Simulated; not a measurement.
# Pt4K2O6, PBE with spin-orbit coupling: a self-consistent calculation at fixed positions

Program: an electronic-structure code (development build), plane waves with its own PAW datasets. The cell is a known structure type with other elements put in, at an estimated volume. It was generated, and needn't be a real material.

## Input

Lengths are in Å, energies in eV and positions fractional. Keys for the starting density, mixing and convergence are left out.

```yaml
crystal:
  lattice:
    - [3.06762, 5.313271, 0.0]
    - [-3.06762, 5.313271, 0.0]
    - [-3.06762, 1.771087, 6.323146]
  atoms:
    - { symbol: Pt, position: [0.0, 0.5, 0.0] }
    - { symbol: Pt, position: [0.5, 0.0, 0.0] }
    - { symbol: Pt, position: [0.5, 0.5, 0.0] }
    - { symbol: Pt, position: [0.0, 0.0, 0.0] }
    - { symbol: K, position: [0.1686, 0.6628, 0.5058] }
    - { symbol: K, position: [0.8314, 0.3372, 0.4942] }
    - { symbol: O, position: [0.1224, 0.7552, 0.8497] }
    - { symbol: O, position: [0.1224, 0.2727, 0.8497] }
    - { symbol: O, position: [0.6049, 0.2727, 0.8497] }
    - { symbol: O, position: [0.8776, 0.2448, 0.1503] }
    - { symbol: O, position: [0.3951, 0.7273, 0.1503] }
    - { symbol: O, position: [0.8776, 0.7273, 0.1503] }
kpoints:
  mp_grid: { grid: [4, 4, 3], shift: [0.0, 0.5, 0.0] }
magnetization:
  noncollinear: true
  spin_orbit: true
scf:
  occupations: { method: cold, width: 0.0303 }
hamiltonian:
  pseudopotentials: { kind: paw_fr }
  xc: pbe
basis:
  ecutwfc: 420
```

## Result

- Free energy: -56704.2433 eV per cell, -4725.3536 eV per atom (its zero depends on the PAW datasets)
- Energy extrapolated to zero smearing: -56704.2433 eV per cell
- Valence electrons: 126
- k-points at the start of the run: 16
- Spin: spinor wavefunctions, with every site's spin moment under 0.01 μB

Electrons near each atom are the smooth valence density's integral over a sphere (radii in Å: Pt 1.40, K 1.40, O 0.95). The spheres may overlap, only waves up to 11 Å⁻¹ are summed, and the values aren't ionic charges.

| Atom | Electrons |
|---|---|
| Pt 1 | 17.49 |
| Pt 2 | 17.49 |
| Pt 3 | 17.49 |
| Pt 4 | 17.33 |
| K 5 | 7.85 |
| K 6 | 7.85 |
| O 7 | 5.74 |
| O 8 | 5.74 |
| O 9 | 5.74 |
| O 10 | 5.74 |
| O 11 | 5.74 |
| O 12 | 5.74 |

Long-wave Fourier components of the smooth valence density, as its integral over the cell times exp(-iG·r), in electrons:

| h k l | d, Å | Re | Im |
|---|---|---|---|
| 0 0 1 | 6.323 | 68.1 | 0.00 |
| 0 1 1 | 5.116 | 13.6 | 0.00 |
| 1 0 0 | 5.116 | 13.6 | 0.00 |
| 1 1 0 | 5.116 | 13.6 | 0.00 |
| 0 1 0 | 4.636 | -9.82 | 0.00 |
| 1 0 -1 | 4.636 | -9.82 | 0.00 |
| 1 1 1 | 4.636 | -9.82 | 0.00 |
| 0 1 2 | 3.538 | 3.96 | 0.00 |
| 1 0 1 | 3.538 | 3.96 | 0.00 |
| 1 1 -1 | 3.538 | 3.96 | 0.00 |
| 0 0 2 | 3.162 | 46.1 | 0.00 |
| 0 1 -1 | 3.088 | -2.59 | 0.00 |
| 1 0 -2 | 3.088 | -2.59 | 0.00 |
| 1 1 2 | 3.088 | -2.59 | 0.00 |

This state isn't known to be the ground state.
